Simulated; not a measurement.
# S2KCr, PBEsol +U with spin-orbit coupling: a self-consistent calculation at fixed positions

Program: an electronic-structure code (development build), plane waves with its own PAW datasets. The cell is strained, with displaced atoms. It was generated, and needn't be a real material.

## Input

Lengths are in Å, energies in eV and positions fractional. Keys for the starting density, mixing and convergence are left out.

```yaml
crystal:
  lattice:
    - [3.656063, -0.004912, 0.005094]
    - [-1.832285, 3.168376, -0.00451]
    - [0.012766, -2.115029, 7.124916]
  atoms:
    - { symbol: S, position: [0.277475, 0.557507, 0.822516] }
    - { symbol: S, position: [0.714127, 0.442199, 0.168881] }
    - { symbol: K, position: [0.513185, 0.008939, 0.508493] }
    - { symbol: Cr, position: [0.00146, 0.012797, 0.002061], spin: 3, spin_axis: [0.00172, -0.28458, 0.95865] }
kpoints:
  mp_grid: { grid: [6, 6, 3], shift: [0.5, 0.0, 0.5] }
magnetization:
  noncollinear: true
  spin_orbit: true
scf:
  occupations: { method: fermi_dirac }
hamiltonian:
  pseudopotentials: { kind: paw_fr }
  xc: pbesol
  hubbard:
    projectors: all-electron-ortho-atomic
    sites: [{ species: Cr, l: d, u_eff: 4.32 }]
basis:
  ecutwfc: 420
```

## Result

- Free energy: -6636.4683 eV per cell, -1659.1171 eV per atom (its zero depends on the PAW datasets)
- Energy extrapolated to zero smearing: -6636.4682 eV per cell
- Valence electrons: 35
- k-points at the start of the run: 108
- Spin: spinor wavefunctions
- Total spin moment of the cell: about (0.0, -0.8, 2.9) μB

Electrons near each atom are the smooth valence density's integral over a sphere (radii in Å: S 1.32, K 1.40, Cr 1.40). The spheres may overlap, only waves up to 11 Å⁻¹ are summed, and the values aren't ionic charges. The spin moments are the program's own, under a smooth weight round each atom that overlaps its neighbours', so an atom can show some of a neighbour's spin and they needn't add up to the total.

| Atom | Electrons | Spin moment (x, y, z), μB |
|---|---|---|
| S 1 | 5.39 | 0.00, 0.03, -0.11 |
| S 2 | 5.41 | 0.00, 0.03, -0.09 |
| K 3 | 7.88 | 0.00, 0.00, -0.01 |
| Cr 4 | 13.29 | 0.01, -0.85, 2.85 |

Eigenvalues of the Hubbard occupation matrices (spin and orbital together):

- Cr 4 3d: 0.05 0.05 0.05 0.22 0.23 0.55 0.55 0.99 0.99 0.99

Long-wave Fourier components of the smooth valence density, as its integral over the cell times exp(-iG·r), in electrons:

| h k l | d, Å | Re | Im |
|---|---|---|---|
| 0 0 1 | 7.124 | 9.88 | 0.39 |
| 0 0 2 | 3.562 | 12.0 | -1.09 |
| 1 -1 0 | 3.134 | 3.39 | 0.80 |
| 0 1 -1 | 3.132 | 3.63 | -0.61 |
| 1 0 0 | 3.129 | 3.22 | 0.32 |
| 1 -1 1 | 3.042 | 9.30 | -0.13 |
| 0 1 0 | 3.034 | 9.37 | -1.05 |
| 1 0 -1 | 3.031 | 9.26 | -0.11 |
| 0 1 -2 | 2.725 | 16.9 | -0.44 |
| 1 0 1 | 2.724 | 16.7 | -0.63 |
| 1 -1 -1 | 2.723 | 16.8 | 0.85 |
| 1 -1 2 | 2.550 | 1.41 | 0.73 |
| 0 1 1 | 2.542 | 1.26 | -0.40 |
| 1 0 -2 | 2.540 | 1.49 | 0.11 |

This state isn't known to be the ground state.
